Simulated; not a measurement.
# Fe2B2TmSn3Se3, PBE: a self-consistent calculation at fixed positions

Program: an electronic-structure code (development build), plane waves with its own PAW datasets. The cell is a stack of two films. It was generated, and needn't be a real material.

## Input

Lengths are in Å, energies in eV and positions fractional. Keys for the starting density, mixing and convergence are left out.

```yaml
crystal:
  lattice:
    - [3.997553, -0.115243, -0.054533]
    - [1.869996, 4.247035, 0.084549]
    - [-0.198092, 0.363477, 13.908172]
  atoms:
    - { symbol: Fe, position: [0.122449, 0.231033, 0.215606] }
    - { symbol: Fe, position: [0.699077, 0.091677, 0.09087] }
    - { symbol: B, position: [0.309803, 0.863098, 0.12232] }
    - { symbol: B, position: [0.529241, 0.420695, 0.180245] }
    - { symbol: Tm, position: [0.964943, 0.522403, 0.028919] }
    - { symbol: Sn, position: [0.714833, 0.431576, 0.457554] }
    - { symbol: Sn, position: [0.067333, 0.751414, 0.680586] }
    - { symbol: Sn, position: [0.390703, 0.085194, 0.914035] }
    - { symbol: Se, position: [0.100921, 0.730031, 0.342241] }
    - { symbol: Se, position: [0.406147, 0.090802, 0.569183] }
    - { symbol: Se, position: [0.738153, 0.419119, 0.800924] }
kpoints:
  mp_grid: { grid: [5, 4, 2], shift: [0.0, 0.5, 0.0] }
magnetization:
  spin_polarized: false
scf:
  occupations: { method: fermi_dirac }
  lower_state_search: "off"
hamiltonian:
  pseudopotentials: { kind: paw }
  xc: pbe
basis:
  ecutwfc: 420
```

## Result

- Free energy: -56661.9524 eV per cell, -5151.0866 eV per atom (its zero depends on the PAW datasets)
- Energy extrapolated to zero smearing: -56661.6577 eV per cell
- Valence electrons: 151
- k-points at the start of the run: 20
- Spin: not polarised

Electrons near each atom are the smooth valence density's integral over a sphere (radii in Å: Fe 1.40, B 1.15, Tm 1.40, Sn 1.40, Se 1.40). The spheres may overlap, only waves up to 11 Å⁻¹ are summed, and the values aren't ionic charges.

| Atom | Electrons |
|---|---|
| Fe 1 | 15.56 |
| Fe 2 | 16.02 |
| B 3 | 2.62 |
| B 4 | 2.72 |
| Tm 5 | 21.07 |
| Sn 6 | 12.04 |
| Sn 7 | 12.02 |
| Sn 8 | 12.24 |
| Se 9 | 14.84 |
| Se 10 | 14.94 |
| Se 11 | 14.92 |

Long-wave Fourier components of the smooth valence density, as its integral over the cell times exp(-iG·r), in electrons:

| h k l | d, Å | Re | Im |
|---|---|---|---|
| 0 0 1 | 13.891 | 17.0 | -8.53 |
| 0 0 2 | 6.945 | 11.1 | -13.2 |
| 0 0 3 | 4.630 | 3.60 | -10.5 |
| 0 1 0 | 4.295 | -8.35 | -17.2 |
| 0 1 1 | 4.163 | -8.21 | -14.4 |
| 0 1 -1 | 4.046 | -0.04 | -11.6 |
| 0 1 2 | 3.739 | -9.06 | -21.9 |
| 1 0 0 | 3.702 | 17.7 | 3.28 |
| 1 0 -1 | 3.619 | 17.6 | 28.9 |
| 0 1 -2 | 3.572 | 9.34 | 12.1 |
| 1 1 0 | 3.542 | -18.4 | -0.30 |
| 1 0 1 | 3.537 | 1.92 | -3.93 |
| 0 0 4 | 3.473 | 1.75 | -17.0 |
| 1 1 -1 | 3.434 | -24.9 | -0.96 |

This state isn't known to be the ground state.
